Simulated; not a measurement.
# CdF6, r2SCAN: a self-consistent calculation at fixed positions

Program: an electronic-structure code (development build), plane waves with its own PAW datasets. The system is an isolated atom, molecule or cluster in a periodic box.

## Input

Lengths are in Å, energies in eV and positions fractional. Keys for the starting density, mixing and convergence are left out.

```yaml
crystal:
  lattice:
    - [12.987227, 0.0, 0.0]
    - [0.0, 12.227902, 0.0]
    - [0.0, 0.0, 12.313669]
  atoms:
    - { symbol: Cd, position: [0.499199322, 0.496608871, 0.496935218] }
    - { symbol: F, position: [0.533910946, 0.393793851, 0.392768924] }
    - { symbol: F, position: [0.370769887, 0.439993505, 0.515909538] }
    - { symbol: F, position: [0.465537234, 0.606206149, 0.607127463] }
    - { symbol: F, position: [0.629230113, 0.564930745, 0.482856177] }
    - { symbol: F, position: [0.449134924, 0.589523521, 0.391051012] }
    - { symbol: F, position: [0.545508349, 0.407600359, 0.608948988] }
kpoints:
  mp_grid: { grid: [1, 1, 1], shift: [0.0, 0.0, 0.0] }
magnetization:
  spin_polarized: false
scf:
  occupations: { method: gaussian, width: 0.0112 }
  lower_state_search: "off"
hamiltonian:
  pseudopotentials: { kind: paw }
  xc: r2scan
basis:
  ecutwfc: 500
```

## Result

- Free energy: -13112.3836 eV per cell, -1873.1977 eV per atom (its zero depends on the PAW datasets)
- Energy extrapolated to zero smearing: -13112.3836 eV per cell
- Valence electrons: 62
- k-points at the start of the run: 1
- Spin: not polarised

Electrons near each atom are the smooth valence density's integral over a sphere (radii in Å: Cd 1.40, F 0.96). The spheres may overlap, only waves up to 11 Å⁻¹ are summed, and the values aren't ionic charges.

| Atom | Electrons |
|---|---|
| Cd 1 | 20.25 |
| F 2 | 6.61 |
| F 3 | 6.64 |
| F 4 | 6.55 |
| F 5 | 6.59 |
| F 6 | 6.62 |
| F 7 | 6.61 |

Long-wave Fourier components of the smooth valence density, as its integral over the cell times exp(-iG·r), in electrons:

| h k l | d, Å | Re | Im |
|---|---|---|---|
| 1 0 0 | 12.987 | -55.5 | -0.34 |
| 0 0 1 | 12.314 | -54.5 | -0.41 |
| 0 1 0 | 12.228 | -54.4 | -0.29 |
| 1 0 1 | 8.936 | 48.7 | 0.62 |
| 1 0 -1 | 8.936 | 48.2 | -0.07 |
| 1 1 0 | 8.903 | 48.9 | 0.75 |
| 1 -1 0 | 8.903 | 48.5 | -0.02 |
| 0 1 1 | 8.677 | 48.2 | 0.70 |
| 0 1 -1 | 8.677 | 48.4 | -0.17 |
| 1 1 1 | 7.215 | -42.2 | -1.05 |
| 1 1 -1 | 7.215 | -42.4 | -0.27 |
| 1 -1 1 | 7.215 | -44.1 | -0.33 |
| 1 -1 -1 | 7.215 | -43.0 | 0.39 |
| 2 0 0 | 6.494 | 40.0 | 0.58 |

This state isn't known to be the ground state.
